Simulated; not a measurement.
# In2Pd4Er2, PBE +U: a self-consistent calculation at fixed positions

Program: an electronic-structure code (development build), plane waves with its own PAW datasets. The cell is strained, with displaced atoms. It was generated, and needn't be a real material.

## Input

Lengths are in Å, energies in eV and positions fractional. Keys for the starting density, mixing and convergence are left out.

```yaml
crystal:
  lattice:
    - [-3.25533, 0.012937, 3.180331]
    - [3.470121, -0.114261, 3.395123]
    - [-0.127198, 6.662265, -0.101324]
  atoms:
    - { symbol: In, position: [0.985682, 0.998832, 0.976978], spin: 0.0 }
    - { symbol: In, position: [0.495322, 0.489225, 0.492349], spin: 0.0 }
    - { symbol: Pd, position: [0.985456, 0.501423, 0.244603], spin: 1.0 }
    - { symbol: Pd, position: [0.493314, 0.003003, 0.756931], spin: -1.0 }
    - { symbol: Pd, position: [0.004845, 0.493792, 0.745313], spin: 1.0 }
    - { symbol: Pd, position: [0.516124, 0.999189, 0.235365], spin: -1.0 }
    - { symbol: Er, position: [0.994774, 0.001835, 0.506381], spin: 3.0 }
    - { symbol: Er, position: [0.504436, 0.493114, 0.999], spin: -3.0 }
kpoints:
  mp_grid: { grid: [4, 4, 3], shift: [0.5, 0.5, 0.5] }
magnetization:
  spin_polarized: true
scf:
  occupations: { method: methfessel_paxton, width: 0.0122 }
hamiltonian:
  pseudopotentials: { kind: paw }
  xc: pbe
  hubbard:
    projectors: all-electron-ortho-atomic
    sites: [{ species: Er, l: f, u_eff: 2.66 }]
basis:
  ecutwfc: 420
```

## Result

- Free energy: -63266.1415 eV per cell, -7908.2677 eV per atom (its zero depends on the PAW datasets)
- Energy extrapolated to zero smearing: -63266.1415 eV per cell
- Valence electrons: 142
- k-points at the start of the run: 24
- Spin: collinear
- Total spin moment of the cell: about 0.1 μB

Electrons near each atom are the smooth valence density's integral over a sphere (radii in Å: In 1.40, Pd 1.40, Er 1.40). The spheres may overlap, only waves up to 11 Å⁻¹ are summed, and the values aren't ionic charges. The spin moments are the program's own, from other spheres that don't overlap.

| Atom | Electrons | Spin moment, μB |
|---|---|---|
| In 1 | 11.64 | 0.00 |
| In 2 | 11.58 | 0.00 |
| Pd 3 | 17.35 | 0.00 |
| Pd 4 | 17.42 | 0.01 |
| Pd 5 | 17.39 | 0.01 |
| Pd 6 | 17.34 | 0.01 |
| Er 7 | 20.01 | 2.81 |
| Er 8 | 20.04 | -2.83 |

Long-wave Fourier components of the smooth valence density, as its integral over the cell times exp(-iG·r), in electrons:

| h k l | d, Å | Re | Im |
|---|---|---|---|
| 0 0 1 | 6.657 | 2.20 | 2.07 |
| 0 1 0 | 4.849 | 0.04 | -2.29 |
| 1 0 0 | 4.550 | -0.02 | 3.47 |
| 0 1 -1 | 4.012 | -14.4 | -2.24 |
| 0 1 1 | 3.833 | -12.2 | 2.53 |
| 1 0 1 | 3.765 | -13.3 | 3.37 |
| 1 0 -1 | 3.748 | -20.2 | -1.09 |
| 1 -1 0 | 3.356 | -3.11 | 0.14 |
| 0 0 2 | 3.328 | -3.33 | -0.70 |
| 1 1 0 | 3.282 | -3.11 | 1.93 |
| 1 -1 1 | 3.042 | -1.91 | 0.55 |
| 1 1 -1 | 2.978 | -2.12 | -1.29 |
| 1 -1 -1 | 2.953 | -1.55 | -2.01 |
| 1 1 1 | 2.910 | -1.21 | 1.20 |

This state isn't known to be the ground state. An open f shell has many self-consistent states, and a run often ends in a higher one.
